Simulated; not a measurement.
# LuN, r2SCANh: a self-consistent calculation at fixed positions

Program: an electronic-structure code (development build), plane waves with its own PAW datasets. The cell is a known structure type with other elements put in, then strained and with its atoms displaced. It was generated, and needn't be a real material.

## Input

Lengths are in Å, energies in eV and positions fractional. Keys for the starting density, mixing and convergence are left out.

```yaml
crystal:
  lattice:
    - [-0.040357, 2.418385, 2.419564]
    - [2.427628, -0.023272, 2.40248]
    - [2.422769, 2.396442, -0.018414]
  atoms:
    - { symbol: Lu, position: [0.48113, 0.464437, 0.59287] }
    - { symbol: "N", position: [0.946004, 0.959993, 0.063882] }
kpoints:
  mp_grid: { grid: [4, 4, 4], shift: [0, 0, 0] }
magnetization:
  spin_polarized: false
scf:
  occupations: { method: fermi_dirac }
hamiltonian:
  pseudopotentials: { kind: paw }
  xc: r2scanh
basis:
  ecutwfc: 500
```

## Result

The hybrid ran on the mesh above. Its free energy and density were then corrected to a 6×6×6 mesh, by adding the change that an r2SCAN run showed between the two meshes.

- Free energy: -15130.5305 eV per cell, -7565.2652 eV per atom (its zero depends on the PAW datasets)
- Valence electrons: 30
- k-points at the start of the run: 36
- Spin: not polarised

Electrons near each atom are the smooth valence density's integral over a sphere (radii in Å: Lu 1.40, N 1.02). The spheres may overlap, only waves up to 11 Å⁻¹ are summed, and the values aren't ionic charges.

| Atom | Electrons |
|---|---|
| Lu 1 | 23.00 |
| N 2 | 4.89 |

Long-wave Fourier components of the smooth valence density, as the integral over the cell of the density times exp(-iG·r), in electrons:

| h k l | d, Å | Re | Im |
|---|---|---|---|
| 1 0 0 | 2.834 | -13.3 | -0.84 |
| 0 1 0 | 2.808 | -12.9 | -2.83 |
| 0 0 1 | 2.800 | -10.7 | 7.81 |
| 1 1 1 | 2.772 | -12.7 | 4.56 |
| 0 1 1 | 2.445 | 16.9 | -5.73 |
| 1 1 0 | 2.420 | 16.4 | 6.61 |
| 1 0 1 | 2.419 | 16.2 | -6.84 |
| 1 -1 0 | 1.736 | 12.1 | -0.98 |
| 1 0 -1 | 1.733 | 9.19 | 7.85 |
| 0 1 -1 | 1.711 | 8.35 | 8.40 |
| 2 1 1 | 1.710 | 11.6 | -0.55 |
| 1 2 1 | 1.708 | 11.7 | 0.42 |
| 1 1 2 | 1.704 | 8.43 | -7.91 |
| 1 -1 -1 | 1.485 | -6.68 | -3.47 |

This state isn't known to be the ground state.
